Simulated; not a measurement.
# Bi4Ni4, PBE: a self-consistent calculation at fixed positions

Program: an electronic-structure code (development build), plane waves with its own PAW datasets. The cell is a known structure type with other elements put in, then strained and with its atoms displaced. It was generated, and needn't be a real material.

## Input

Lengths are in Å, energies in eV and positions fractional. Keys for the starting density, mixing and convergence are left out.

```yaml
crystal:
  lattice:
    - [5.086868, 0.010127, -0.070145]
    - [0.008257, 4.185304, 0.037593]
    - [-0.106341, 0.069899, 7.99655]
  atoms:
    - { symbol: Bi, position: [0.255738, 0.473738, 0.176343] }
    - { symbol: Bi, position: [0.749362, 0.51292, 0.809418] }
    - { symbol: Ni, position: [0.230447, 0.96074, 0.430036] }
    - { symbol: Ni, position: [0.721938, 0.997991, 0.626977] }
    - { symbol: Bi, position: [0.284352, 0.007077, 0.741523] }
    - { symbol: Bi, position: [0.759907, 0.980682, 0.271405] }
    - { symbol: Ni, position: [0.96066, 0.515451, 0.510048] }
    - { symbol: Ni, position: [0.511724, 0.495016, 0.478924] }
kpoints:
  mp_grid: { grid: [4, 4, 3], shift: [0.5, 0.0, 0.0] }
magnetization:
  spin_polarized: false
scf:
  occupations: { method: fermi_dirac }
  lower_state_search: "off"
hamiltonian:
  pseudopotentials: { kind: paw }
  xc: pbe
basis:
  ecutwfc: 420
```

## Result

- Free energy: -72944.1099 eV per cell, -9118.0137 eV per atom (its zero depends on the PAW datasets)
- Energy extrapolated to zero smearing: -72943.9870 eV per cell
- Valence electrons: 132
- k-points at the start of the run: 24
- Spin: not polarised

Electrons near each atom are the smooth valence density's integral over a sphere (radii in Å: Bi 1.40, Ni 1.38). The spheres may overlap, only waves up to 11 Å⁻¹ are summed, and the values aren't ionic charges.

| Atom | Electrons |
|---|---|
| Bi 1 | 12.78 |
| Bi 2 | 12.97 |
| Ni 3 | 17.73 |
| Ni 4 | 17.96 |
| Bi 5 | 12.94 |
| Bi 6 | 12.80 |
| Ni 7 | 17.67 |
| Ni 8 | 17.70 |

Long-wave Fourier components of the smooth valence density, as its integral over the cell times exp(-iG·r), in electrons:

| h k l | d, Å | Re | Im |
|---|---|---|---|
| 0 0 1 | 7.993 | -53.5 | 4.41 |
| 1 0 0 | 5.085 | -3.54 | 5.30 |
| 1 0 -1 | 4.344 | 16.6 | -1.00 |
| 1 0 1 | 4.239 | -15.8 | -5.71 |
| 0 1 0 | 4.185 | -0.33 | 4.92 |
| 0 0 2 | 3.997 | 5.82 | -1.02 |
| 0 1 1 | 3.735 | -2.78 | 0.29 |
| 0 1 -1 | 3.681 | -4.09 | -10.2 |
| 1 1 0 | 3.238 | -1.85 | -1.80 |
| 1 -1 0 | 3.224 | -0.79 | -6.50 |
| 1 0 -2 | 3.185 | -6.57 | -4.86 |
| 1 0 2 | 3.102 | 11.9 | -6.82 |
| 1 -1 -1 | 3.023 | -11.2 | 15.9 |
| 1 1 -1 | 3.005 | -18.0 | 12.6 |

This state isn't known to be the ground state.
